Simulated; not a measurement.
# O6PtNa2H6K4Te8La4, a composed functional: a self-consistent calculation at fixed positions

Program: an electronic-structure code (development build), plane waves with its own PAW datasets. The cell is a stack of two films. It was generated, and needn't be a real material.

## Input

Lengths are in Å, energies in eV and positions fractional. Keys for the starting density, mixing and convergence are left out.

```yaml
crystal:
  lattice:
    - [7.631499, 0.091135, 0.075853]
    - [1.729411, 4.749125, 0.086321]
    - [0.183333, 0.274788, 19.169451]
  atoms:
    - { symbol: O, position: [0.418324, 0.113524, 0.02623] }
    - { symbol: O, position: [0.729275, 0.931492, 0.129882] }
    - { symbol: O, position: [0.552788, 0.618971, 0.073722] }
    - { symbol: O, position: [0.927858, 0.545224, 0.036893] }
    - { symbol: O, position: [0.156722, 0.939504, 0.117514] }
    - { symbol: O, position: [0.336011, 0.277463, 0.183252] }
    - { symbol: Pt, position: [0.432622, 0.930736, 0.126485] }
    - { symbol: Na, position: [0.085423, 0.111407, 0.005116] }
    - { symbol: Na, position: [0.260202, 0.521803, 0.066051] }
    - { symbol: H, position: [0.523025, 0.136343, 0.021037] }
    - { symbol: H, position: [0.822539, 0.762301, 0.111982] }
    - { symbol: H, position: [0.552963, 0.607415, 0.025446] }
    - { symbol: H, position: [0.821269, 0.501132, 0.059646] }
    - { symbol: H, position: [0.080838, 0.08265, 0.136735] }
    - { symbol: H, position: [0.803949, 0.037695, 0.0427] }
    - { symbol: K, position: [0.057724, 0.005181, 0.328673] }
    - { symbol: K, position: [0.978664, 0.5349, 0.52347] }
    - { symbol: K, position: [0.90465, 0.055185, 0.723243] }
    - { symbol: K, position: [0.83037, 0.625004, 0.929171] }
    - { symbol: Te, position: [0.359242, 0.365047, 0.277713] }
    - { symbol: Te, position: [0.284557, 0.882912, 0.479274] }
    - { symbol: Te, position: [0.203826, 0.414797, 0.675665] }
    - { symbol: Te, position: [0.127637, 0.964612, 0.87509] }
    - { symbol: Te, position: [0.756262, 0.65904, 0.37754] }
    - { symbol: Te, position: [0.673221, 0.183157, 0.572473] }
    - { symbol: Te, position: [0.602554, 0.73869, 0.776919] }
    - { symbol: Te, position: [0.518563, 0.269325, 0.966787] }
    - { symbol: La, position: [0.601678, 0.716303, 0.233802] }
    - { symbol: La, position: [0.514957, 0.253659, 0.425856] }
    - { symbol: La, position: [0.442447, 0.791724, 0.625177] }
    - { symbol: La, position: [0.353932, 0.33836, 0.822707] }
kpoints:
  mp_grid: { grid: [3, 4, 1], shift: [0.0, 0.5, 0.0] }
magnetization:
  spin_polarized: false
scf:
  occupations: { method: fermi_dirac, width: 0.0165 }
  lower_state_search: "off"
hamiltonian:
  pseudopotentials: { kind: paw }
  xc: { exchange: { b88: 0.46, rpw86: 0.54 }, correlation: vwn5 }
basis:
  ecutwfc: 420
```

## Result

- Free energy: -107588.4598 eV per cell, -3470.5955 eV per atom (its zero depends on the PAW datasets)
- Energy extrapolated to zero smearing: -107588.4522 eV per cell
- Valence electrons: 286
- k-points at the start of the run: 6
- Spin: not polarised

Electrons near each atom are the smooth valence density's integral over a sphere (radii in Å: O 0.95, Pt 1.40, Na 1.40, H 0.66, K 1.40, Te 1.40, La 1.40). The spheres may overlap, only waves up to 11 Å⁻¹ are summed, and the values aren't ionic charges.

| Atom | Electrons |
|---|---|
| O 1 | 6.36 |
| O 2 | 5.79 |
| O 3 | 6.04 |
| O 4 | 5.84 |
| O 5 | 5.97 |
| O 6 | 5.79 |
| Pt 7 | 17.67 |
| Na 8 | 8.56 |
| Na 9 | 8.52 |
| H 10 | 1.92 |
| H 11 | 1.07 |
| H 12 | 1.21 |
| H 13 | 0.99 |
| H 14 | 1.46 |
| H 15 | 0.53 |
| K 16 | 7.86 |
| K 17 | 7.89 |
| K 18 | 7.88 |
| K 19 | 8.03 |
| Te 20 | 14.51 |
| Te 21 | 14.36 |
| Te 22 | 14.35 |
| Te 23 | 14.35 |
| Te 24 | 14.37 |
| Te 25 | 14.35 |
| Te 26 | 14.32 |
| Te 27 | 15.57 |
| La 28 | 8.47 |
| La 29 | 8.27 |
| La 30 | 8.23 |
| La 31 | 8.27 |

Long-wave Fourier components of the smooth valence density, as its integral over the cell times exp(-iG·r), in electrons:

| h k l | d, Å | Re | Im |
|---|---|---|---|
| 0 0 1 | 19.161 | 23.2 | -7.42 |
| 0 0 2 | 9.580 | 19.8 | -14.4 |
| 1 0 0 | 7.139 | -47.8 | -25.6 |
| 1 0 1 | 6.708 | -10.1 | 4.72 |
| 1 0 -1 | 6.672 | -2.75 | -31.9 |
| 0 0 3 | 6.387 | 6.56 | -19.1 |
| 1 0 2 | 5.747 | -5.54 | 22.6 |
| 1 0 -2 | 5.702 | 18.2 | -14.0 |
| 1 1 0 | 4.797 | -21.9 | -4.29 |
| 0 0 4 | 4.790 | -3.42 | -14.6 |
| 1 0 3 | 4.780 | 13.4 | 13.4 |
| 1 0 -3 | 4.741 | 12.4 | 5.15 |
| 0 1 0 | 4.727 | 12.6 | 2.27 |
| 1 1 1 | 4.692 | -11.5 | 8.63 |

This state isn't known to be the ground state.
